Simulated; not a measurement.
# CuS, a composed functional: a self-consistent calculation at fixed positions

Program: an electronic-structure code (development build), plane waves with its own PAW datasets. The cell is a known structure type with other elements put in, then strained and with its atoms displaced. It was generated, and needn't be a real material.

## Input

Lengths are in Å, energies in eV and positions fractional. Keys for the starting density, mixing and convergence are left out.

```yaml
crystal:
  lattice:
    - [-0.019042, 2.422476, 2.455212]
    - [2.432117, -0.023901, 2.460071]
    - [2.42919, 2.424408, -0.020974]
  atoms:
    - { symbol: Cu, position: [0.992434, 0.029738, 0.974708], spin: 1.0 }
    - { symbol: S, position: [0.56573, 0.462458, 0.442014] }
kpoints:
  mp_grid: { grid: [6, 6, 6], shift: [0, 0, 0] }
magnetization:
  spin_polarized: true
scf:
  occupations: { method: fermi_dirac, width: 0.0125 }
hamiltonian:
  pseudopotentials: { kind: paw }
  xc:
    exchange: hjs_pbesol
    correlation: pbesol
    exx: { coeff: 0.318, omega: 0.229 }
basis:
  ecutwfc: 420
```

## Result

- Free energy: -7492.7037 eV per cell, -3746.3518 eV per atom (its zero depends on the PAW datasets)
- Energy extrapolated to zero smearing: -7492.7036 eV per cell
- Valence electrons: 25
- k-points at the start of the run: 112
- Spin: collinear
- Total spin moment of the cell: about 0.5 μB

Electrons near each atom are the smooth valence density's integral over a sphere (radii in Å: Cu 1.40, S 1.32). The spheres may overlap, only waves up to 11 Å⁻¹ are summed, and the values aren't ionic charges. The spin moments are the program's own, from other spheres that don't overlap.

| Atom | Electrons | Spin moment, μB |
|---|---|---|
| Cu 1 | 18.65 | 0.19 |
| S 2 | 5.39 | 0.18 |

Long-wave Fourier components of the smooth valence density, as the integral over the cell of the density times exp(-iG·r), in electrons:

| h k l | d, Å | Re | Im |
|---|---|---|---|
| 0 1 0 | 2.839 | 11.7 | -3.22 |
| 0 0 1 | 2.834 | 11.8 | 1.40 |
| 1 0 0 | 2.831 | 12.0 | 1.64 |
| 1 1 1 | 2.802 | 11.9 | -0.16 |
| 1 1 0 | 2.468 | 14.7 | -2.12 |
| 0 1 1 | 2.440 | 14.4 | 0.50 |
| 1 0 1 | 2.435 | 14.4 | 2.62 |
| 0 1 -1 | 1.743 | 9.89 | -3.49 |
| 1 0 -1 | 1.741 | 10.3 | -1.33 |
| 1 -1 0 | 1.732 | 10.1 | 2.18 |
| 1 2 1 | 1.729 | 10.2 | -1.57 |
| 2 1 1 | 1.724 | 10.3 | 0.61 |
| 1 1 2 | 1.716 | 10.1 | 1.92 |
| 1 1 -1 | 1.491 | 8.26 | -2.54 |

This state isn't known to be the ground state.
